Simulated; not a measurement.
# NH3, r2SCAN: a self-consistent calculation at fixed positions

Program: an electronic-structure code (development build), plane waves with its own PAW datasets. The system is an isolated atom, molecule or cluster in a periodic box.

## Input

Lengths are in Å, energies in eV and positions fractional. Keys for the starting density, mixing and convergence are left out.

```yaml
crystal:
  lattice:
    - [10.238991, 0.0, 0.0]
    - [0.0, 9.984861, 0.0]
    - [0.0, 0.0, 10.180262]
  atoms:
    - { symbol: "N", position: [0.503251671, 0.515512741, 0.48151881] }
    - { symbol: H, position: [0.433067392, 0.463516298, 0.43556571] }
    - { symbol: H, position: [0.566932608, 0.444089649, 0.516623969] }
    - { symbol: H, position: [0.462232072, 0.555910351, 0.56443429] }
kpoints:
  mp_grid: { grid: [1, 1, 1], shift: [0.0, 0.0, 0.0] }
magnetization:
  spin_polarized: false
scf:
  occupations: { method: fermi_dirac, width: 0.0156 }
  lower_state_search: "off"
hamiltonian:
  pseudopotentials: { kind: paw }
  xc: r2scan
basis:
  ecutwfc: 500
```

## Result

- Free energy: -433.6412 eV per cell, -108.4103 eV per atom (its zero depends on the PAW datasets)
- Energy extrapolated to zero smearing: -433.6412 eV per cell
- Valence electrons: 8
- k-points at the start of the run: 1
- Spin: not polarised

Electrons near each atom are the smooth valence density's integral over a sphere (radii in Å: N 1.02, H 0.66). The spheres may overlap, only waves up to 11 Å⁻¹ are summed, and the values aren't ionic charges.

| Atom | Electrons |
|---|---|
| N 1 | 5.45 |
| H 2 | 0.99 |
| H 3 | 0.94 |
| H 4 | 0.95 |

Long-wave Fourier components of the smooth valence density, as its integral over the cell times exp(-iG·r), in electrons:

| h k l | d, Å | Re | Im |
|---|---|---|---|
| 1 0 0 | 10.239 | -7.54 | -0.05 |
| 0 0 1 | 10.180 | -7.52 | -0.57 |
| 0 1 0 | 9.985 | -7.52 | 0.38 |
| 1 0 1 | 7.219 | 7.05 | 0.55 |
| 1 0 -1 | 7.219 | 7.13 | -0.51 |
| 1 1 0 | 7.149 | 7.15 | -0.34 |
| 1 -1 0 | 7.149 | 7.05 | 0.44 |
| 0 1 1 | 7.128 | 7.05 | 0.20 |
| 0 1 -1 | 7.128 | 7.10 | -0.90 |
| 1 1 1 | 5.850 | -6.67 | -0.12 |
| 1 1 -1 | 5.850 | -6.79 | 0.79 |
| 1 -1 1 | 5.850 | -6.62 | -0.95 |
| 1 -1 -1 | 5.850 | -6.65 | 0.19 |
| 2 0 0 | 5.120 | 6.33 | 0.09 |

This state isn't known to be the ground state.
